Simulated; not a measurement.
# Cs2FeF6, PBE: a self-consistent calculation at fixed positions

Program: an electronic-structure code (development build), plane waves with its own PAW datasets. The cell is a known structure type with other elements put in, then strained and with its atoms displaced. It was generated, and needn't be a real material.

## Input

Lengths are in Å, energies in eV and positions fractional. Keys for the starting density, mixing and convergence are left out.

```yaml
crystal:
  lattice:
    - [0.098146, 4.225801, 4.017598]
    - [4.244538, 0.027927, 4.087817]
    - [4.280864, 4.332345, -0.008399]
  atoms:
    - { symbol: Cs, position: [0.254552, 0.256193, 0.24218] }
    - { symbol: Cs, position: [0.738142, 0.761355, 0.752531] }
    - { symbol: Fe, position: [0.988925, 0.001577, 0.998964] }
    - { symbol: F, position: [0.782868, 0.192833, 0.220598] }
    - { symbol: F, position: [0.207034, 0.783261, 0.211537] }
    - { symbol: F, position: [0.205728, 0.801312, 0.791189] }
    - { symbol: F, position: [0.813808, 0.198923, 0.79439] }
    - { symbol: F, position: [0.202208, 0.218666, 0.793795] }
    - { symbol: F, position: [0.784341, 0.796971, 0.217157] }
kpoints:
  mp_grid: { grid: [4, 4, 4], shift: [0.5, 0.0, 0.5] }
magnetization:
  spin_polarized: false
scf:
  occupations: { method: fermi_dirac }
  lower_state_search: "off"
hamiltonian:
  pseudopotentials: { kind: paw }
  xc: pbe
basis:
  ecutwfc: 420
```

## Result

- Free energy: -20675.4193 eV per cell, -2297.2688 eV per atom (its zero depends on the PAW datasets)
- Energy extrapolated to zero smearing: -20675.2357 eV per cell
- Valence electrons: 76
- k-points at the start of the run: 32
- Spin: not polarised

Electrons near each atom are the smooth valence density's integral over a sphere (radii in Å: Cs 1.40, Fe 1.40, F 0.96). The spheres may overlap, only waves up to 11 Å⁻¹ are summed, and the values aren't ionic charges.

| Atom | Electrons |
|---|---|
| Cs 1 | 6.74 |
| Cs 2 | 6.74 |
| Fe 3 | 19.66 |
| F 4 | 6.75 |
| F 5 | 6.72 |
| F 6 | 6.77 |
| F 7 | 6.83 |
| F 8 | 6.75 |
| F 9 | 6.79 |

Long-wave Fourier components of the smooth valence density, as its integral over the cell times exp(-iG·r), in electrons:

| h k l | d, Å | Re | Im |
|---|---|---|---|
| 0 0 1 | 4.877 | 23.1 | -0.23 |
| 1 1 1 | 4.864 | 25.1 | 0.60 |
| 0 1 0 | 4.826 | 24.4 | 0.00 |
| 1 0 0 | 4.717 | 23.3 | 0.80 |
| 1 0 1 | 4.263 | 17.5 | 1.53 |
| 0 1 1 | 4.212 | 17.3 | -0.04 |
| 1 1 0 | 4.056 | 16.9 | 1.69 |
| 1 1 2 | 3.045 | 9.80 | 0.60 |
| 0 1 -1 | 2.967 | 8.74 | -0.56 |
| 1 -1 0 | 2.949 | 9.63 | 3.24 |
| 1 2 1 | 2.944 | 9.63 | 1.07 |
| 2 1 1 | 2.911 | 9.45 | 2.87 |
| 1 0 -1 | 2.899 | 8.20 | -1.20 |
| 1 0 2 | 2.589 | 6.83 | 1.50 |

This state isn't known to be the ground state.
